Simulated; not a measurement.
# MoO3La, LDA: a self-consistent calculation at fixed positions

Program: an electronic-structure code (development build), plane waves with its own PAW datasets. The cell is a known structure type with other elements put in, at an estimated volume. It was generated, and needn't be a real material.

## Input

Lengths are in Å, energies in eV and positions fractional. Keys for the starting density, mixing and convergence are left out.

```yaml
crystal:
  lattice:
    - [4.19863523, 0.0, 0.0]
    - [0.0, 4.19863523, 0.0]
    - [0.0, 0.0, 4.19863523]
  atoms:
    - { symbol: Mo, position: [0.0, 0.0, 0.0], spin: 3.0 }
    - { symbol: O, position: [0.5, 0.0, 0.0] }
    - { symbol: O, position: [0.0, 0.5, 0.0] }
    - { symbol: O, position: [0.0, 0.0, 0.5] }
    - { symbol: La, position: [0.5, 0.5, 0.5] }
kpoints:
  mp_grid: { grid: [4, 4, 4], shift: [0.5, 0.5, 0.5] }
magnetization:
  spin_polarized: true
scf:
  occupations: { method: gaussian, width: 0.0428 }
hamiltonian:
  pseudopotentials: { kind: paw }
  xc: lda
basis:
  ecutwfc: 420
```

## Result

- Free energy: -12588.3954 eV per cell, -2517.6791 eV per atom (its zero depends on the PAW datasets)
- Energy extrapolated to zero smearing: -12588.3954 eV per cell
- Valence electrons: 43
- k-points at the start of the run: 4
- Spin: collinear
- Total spin moment of the cell: about 1.5 μB

Electrons near each atom are the smooth valence density's integral over a sphere (radii in Å: Mo 1.40, O 0.95, La 1.40). The spheres may overlap, only waves up to 11 Å⁻¹ are summed, and the values aren't ionic charges. The spin moments are the program's own, from other spheres that don't overlap.

| Atom | Electrons | Spin moment, μB |
|---|---|---|
| Mo 1 | 12.85 | 0.71 |
| O 2 | 5.61 | 0.07 |
| O 3 | 5.61 | 0.07 |
| O 4 | 5.61 | 0.07 |
| La 5 | 8.02 | 0.11 |

Long-wave Fourier components of the smooth valence density, as its integral over the cell times exp(-iG·r), in electrons:

| h k l | d, Å | Re | Im |
|---|---|---|---|
| 0 0 1 | 4.199 | 9.05 | 0.00 |
| 0 1 0 | 4.199 | 9.05 | 0.00 |
| 1 0 0 | 4.199 | 9.05 | 0.00 |
| 0 1 1 | 2.969 | 7.04 | 0.00 |
| 0 1 -1 | 2.969 | 7.04 | 0.00 |
| 1 0 1 | 2.969 | 7.04 | 0.00 |
| 1 0 -1 | 2.969 | 7.04 | 0.00 |
| 1 1 0 | 2.969 | 7.04 | 0.00 |
| 1 -1 0 | 2.969 | 7.04 | 0.00 |
| 1 1 1 | 2.424 | -7.97 | 0.00 |
| 1 1 -1 | 2.424 | -7.97 | 0.00 |
| 1 -1 1 | 2.424 | -7.97 | 0.00 |
| 1 -1 -1 | 2.424 | -7.97 | 0.00 |
| 0 0 2 | 2.099 | 15.9 | 0.00 |

This state isn't known to be the ground state.
